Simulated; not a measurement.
# TbO2Rb, HSE06: a self-consistent calculation at fixed positions

Program: an electronic-structure code (development build), plane waves with its own PAW datasets. The cell is a known structure type with other elements put in, at an estimated volume. It was generated, and needn't be a real material.

## Input

Lengths are in Å, energies in eV and positions fractional. Keys for the starting density, mixing and convergence are left out.

```yaml
crystal:
  lattice:
    - [3.456752, 0.0, 0.0]
    - [-1.728376, 2.993637, 0.0]
    - [0.0, -1.995755, 6.460599]
  atoms:
    - { symbol: Tb, position: [0.5, 0.0, 0.5], spin: 6.0 }
    - { symbol: O, position: [0.223, 0.446, 0.669], spin: 0.0 }
    - { symbol: O, position: [0.777, 0.554, 0.331], spin: 0.0 }
    - { symbol: Rb, position: [0.0, 0.0, 0.0], spin: 0.0 }
kpoints:
  mp_grid: { grid: [4, 4, 2], shift: [0, 0, 0] }
magnetization:
  spin_polarized: true
scf:
  occupations: { method: cold, width: 0.0336 }
hamiltonian:
  pseudopotentials: { kind: paw }
  xc: hse06
basis:
  ecutwfc: 420
```

## Result

The hybrid ran on the mesh above. Its free energy and density were then corrected to a 6×6×3 mesh, by adding the change that a PBE run showed between the two meshes.

- Free energy: -14355.4794 eV per cell, -3588.8699 eV per atom (its zero depends on the PAW datasets)
- Valence electrons: 40
- k-points at the start of the run: 14
- Spin: collinear
- Total spin moment of the cell: about 6.0 μB

Electrons near each atom are the smooth valence density's integral over a sphere (radii in Å: Tb 1.40, O 0.95, Rb 1.40). The spheres may overlap, only waves up to 11 Å⁻¹ are summed, and the values aren't ionic charges. The spin moments are the program's own, from other spheres that don't overlap.

| Atom | Electrons | Spin moment, μB |
|---|---|---|
| Tb 1 | 16.94 | 5.90 |
| O 2 | 5.74 | 0.00 |
| O 3 | 5.74 | 0.00 |
| Rb 4 | 7.52 | 0.00 |

Long-wave Fourier components of the smooth valence density, as its integral over the cell times exp(-iG·r), in electrons:

| h k l | d, Å | Re | Im |
|---|---|---|---|
| 0 0 1 | 6.461 | -15.0 | 0.00 |
| 0 0 2 | 3.230 | 11.6 | 0.00 |
| 0 1 -1 | 2.959 | -5.73 | 0.00 |
| 1 0 0 | 2.959 | -5.73 | 0.00 |
| 1 -1 0 | 2.959 | -5.73 | 0.00 |
| 0 1 0 | 2.860 | 6.58 | 0.00 |
| 1 0 -1 | 2.860 | 6.58 | 0.00 |
| 1 -1 1 | 2.860 | 6.58 | 0.00 |
| 0 1 -2 | 2.547 | 19.7 | 0.00 |
| 1 0 1 | 2.547 | 19.7 | 0.00 |
| 1 -1 -1 | 2.547 | 19.7 | 0.00 |
| 0 1 1 | 2.369 | -0.92 | 0.00 |
| 1 0 -2 | 2.369 | -0.92 | 0.00 |
| 1 -1 2 | 2.369 | -0.92 | 0.00 |

This state isn't known to be the ground state. A hybrid can settle in a wrong state on a partly filled d or f shell, so these values are doubtful.
